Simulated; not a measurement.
# Pt3Yb3Ge3, PBE: a self-consistent calculation at fixed positions

Program: an electronic-structure code (development build), plane waves with its own PAW datasets. The cell is a known structure type with other elements put in, then strained and with its atoms displaced. It was generated, and needn't be a real material.

## Input

Lengths are in Å, energies in eV and positions fractional. Keys for the starting density, mixing and convergence are left out.

```yaml
crystal:
  lattice:
    - [7.020006, -0.007717, 0.020792]
    - [-3.516686, 6.075507, -0.010607]
    - [0.011116, -0.00013, 3.75534]
  atoms:
    - { symbol: Pt, position: [0.282761, 0.665146, 0.994801] }
    - { symbol: Pt, position: [0.648167, 0.391974, 0.044351] }
    - { symbol: Yb, position: [0.595919, 0.959307, 0.526037] }
    - { symbol: Yb, position: [0.415987, 0.4026, 0.557797] }
    - { symbol: Yb, position: [0.02126, 0.616689, 0.508148] }
    - { symbol: Pt, position: [0.97056, 0.962306, 0.575924] }
    - { symbol: Ge, position: [0.253612, 0.999928, 0.042915] }
    - { symbol: Ge, position: [0.722739, 0.724663, 0.074466] }
    - { symbol: Ge, position: [0.007465, 0.220009, 0.04613] }
kpoints:
  mp_grid: { grid: [3, 3, 5], shift: [0.5, 0.5, 0.0] }
magnetization:
  spin_polarized: false
scf:
  occupations: { method: fermi_dirac }
  lower_state_search: "off"
hamiltonian:
  pseudopotentials: { kind: paw }
  xc: pbe
basis:
  ecutwfc: 420
```

## Result

- Free energy: -91842.8172 eV per cell, -10204.7575 eV per atom (its zero depends on the PAW datasets)
- Energy extrapolated to zero smearing: -91842.6333 eV per cell
- Valence electrons: 168
- k-points at the start of the run: 23
- Spin: not polarised

Electrons near each atom are the smooth valence density's integral over a sphere (radii in Å: Pt 1.40, Yb 1.40, Ge 1.40). The spheres may overlap, only waves up to 11 Å⁻¹ are summed, and the values aren't ionic charges.

| Atom | Electrons |
|---|---|
| Pt 1 | 17.33 |
| Pt 2 | 17.49 |
| Yb 3 | 22.28 |
| Yb 4 | 22.45 |
| Yb 5 | 22.51 |
| Pt 6 | 17.45 |
| Ge 7 | 13.18 |
| Ge 8 | 13.78 |
| Ge 9 | 13.06 |

Long-wave Fourier components of the smooth valence density, as its integral over the cell times exp(-iG·r), in electrons:

| h k l | d, Å | Re | Im |
|---|---|---|---|
| 1 -1 0 | 6.083 | 8.33 | -3.85 |
| 1 0 0 | 6.072 | -1.98 | -2.17 |
| 0 1 0 | 6.072 | -4.87 | 15.0 |
| 0 0 1 | 3.755 | -9.49 | 2.42 |
| 2 -1 0 | 3.510 | -7.34 | 3.33 |
| 1 -2 0 | 3.510 | 2.97 | 38.0 |
| 1 1 0 | 3.503 | 5.31 | 17.7 |
| 1 -1 1 | 3.203 | -3.14 | -1.29 |
| 1 0 1 | 3.201 | 4.75 | -6.44 |
| 0 1 -1 | 3.194 | -5.29 | -8.55 |
| 0 1 1 | 3.194 | -4.73 | -4.52 |
| 1 -1 -1 | 3.188 | 5.04 | -8.26 |
| 1 0 -1 | 3.187 | -5.65 | -3.12 |
| 2 -2 0 | 3.042 | 12.2 | -9.95 |

This state isn't known to be the ground state.
